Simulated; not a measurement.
# Os2As2O8, a composed functional: a self-consistent calculation at fixed positions

Program: an electronic-structure code (development build), plane waves with its own PAW datasets. The cell is a known structure type with other elements put in, at an estimated volume. It was generated, and needn't be a real material.

## Input

Lengths are in Å, energies in eV and positions fractional. Keys for the starting density, mixing and convergence are left out.

```yaml
crystal:
  lattice:
    - [-3.32503908, 3.32503908, 2.97956761]
    - [3.32503908, -3.32503908, 2.97956761]
    - [3.32503908, 3.32503908, -2.97956761]
  atoms:
    - { symbol: Os, position: [0.875, 0.125, 0.75] }
    - { symbol: Os, position: [0.125, 0.875, 0.25] }
    - { symbol: As, position: [0.625, 0.375, 0.25] }
    - { symbol: As, position: [0.375, 0.625, 0.75] }
    - { symbol: O, position: [0.6322, 0.1989, 0.4333] }
    - { symbol: O, position: [0.1989, 0.2656, 0.5667] }
    - { symbol: O, position: [0.2656, 0.1989, 0.0667] }
    - { symbol: O, position: [0.1989, 0.6322, 0.9333] }
    - { symbol: O, position: [0.3678, 0.8011, 0.5667] }
    - { symbol: O, position: [0.8011, 0.3678, 0.0667] }
    - { symbol: O, position: [0.7344, 0.8011, 0.9333] }
    - { symbol: O, position: [0.8011, 0.7344, 0.4333] }
kpoints:
  mp_grid: { grid: [4, 4, 4], shift: [0.0, 0.0, 0.0] }
magnetization:
  spin_polarized: false
scf:
  occupations: { method: fermi_dirac }
  lower_state_search: "off"
hamiltonian:
  pseudopotentials: { kind: paw }
  xc: { exchange: { rpbe: 0.72, pbe: 0.28 }, correlation: lda }
basis:
  ecutwfc: 420
```

## Result

- Free energy: -37352.6924 eV per cell, -3112.7244 eV per atom (its zero depends on the PAW datasets)
- Energy extrapolated to zero smearing: -37352.5683 eV per cell
- Valence electrons: 110
- k-points at the start of the run: 13
- Spin: not polarised

Electrons near each atom are the smooth valence density's integral over a sphere (radii in Å: Os 1.40, As 1.40, O 0.95). The spheres may overlap, only waves up to 11 Å⁻¹ are summed, and the values aren't ionic charges.

| Atom | Electrons |
|---|---|
| Os 1 | 14.62 |
| Os 2 | 14.62 |
| As 3 | 18.17 |
| As 4 | 18.17 |
| O 5 | 5.94 |
| O 6 | 5.94 |
| O 7 | 5.94 |
| O 8 | 5.94 |
| O 9 | 5.94 |
| O 10 | 5.94 |
| O 11 | 5.94 |
| O 12 | 5.94 |

Long-wave Fourier components of the smooth valence density, as its integral over the cell times exp(-iG·r), in electrons:

| h k l | d, Å | Re | Im |
|---|---|---|---|
| 0 1 0 | 4.438 | -1.33 | 0.00 |
| 0 1 -1 | 4.438 | 1.33 | 0.00 |
| 1 0 0 | 4.438 | -1.33 | 0.00 |
| 1 0 -1 | 4.438 | -1.33 | 0.00 |
| 1 -1 1 | 3.325 | -46.7 | 0.00 |
| 1 -1 -1 | 3.325 | 46.7 | 0.00 |
| 0 1 1 | 2.661 | -11.5 | 0.00 |
| 0 1 -2 | 2.661 | 11.5 | 0.00 |
| 1 0 1 | 2.661 | 11.5 | 0.00 |
| 1 0 -2 | 2.661 | 11.5 | 0.00 |
| 1 -2 0 | 2.661 | 11.5 | 0.00 |
| 1 -2 1 | 2.661 | 11.5 | 0.00 |
| 2 -1 0 | 2.661 | 11.5 | 0.00 |
| 2 -1 -1 | 2.661 | -11.5 | 0.00 |

This state isn't known to be the ground state.
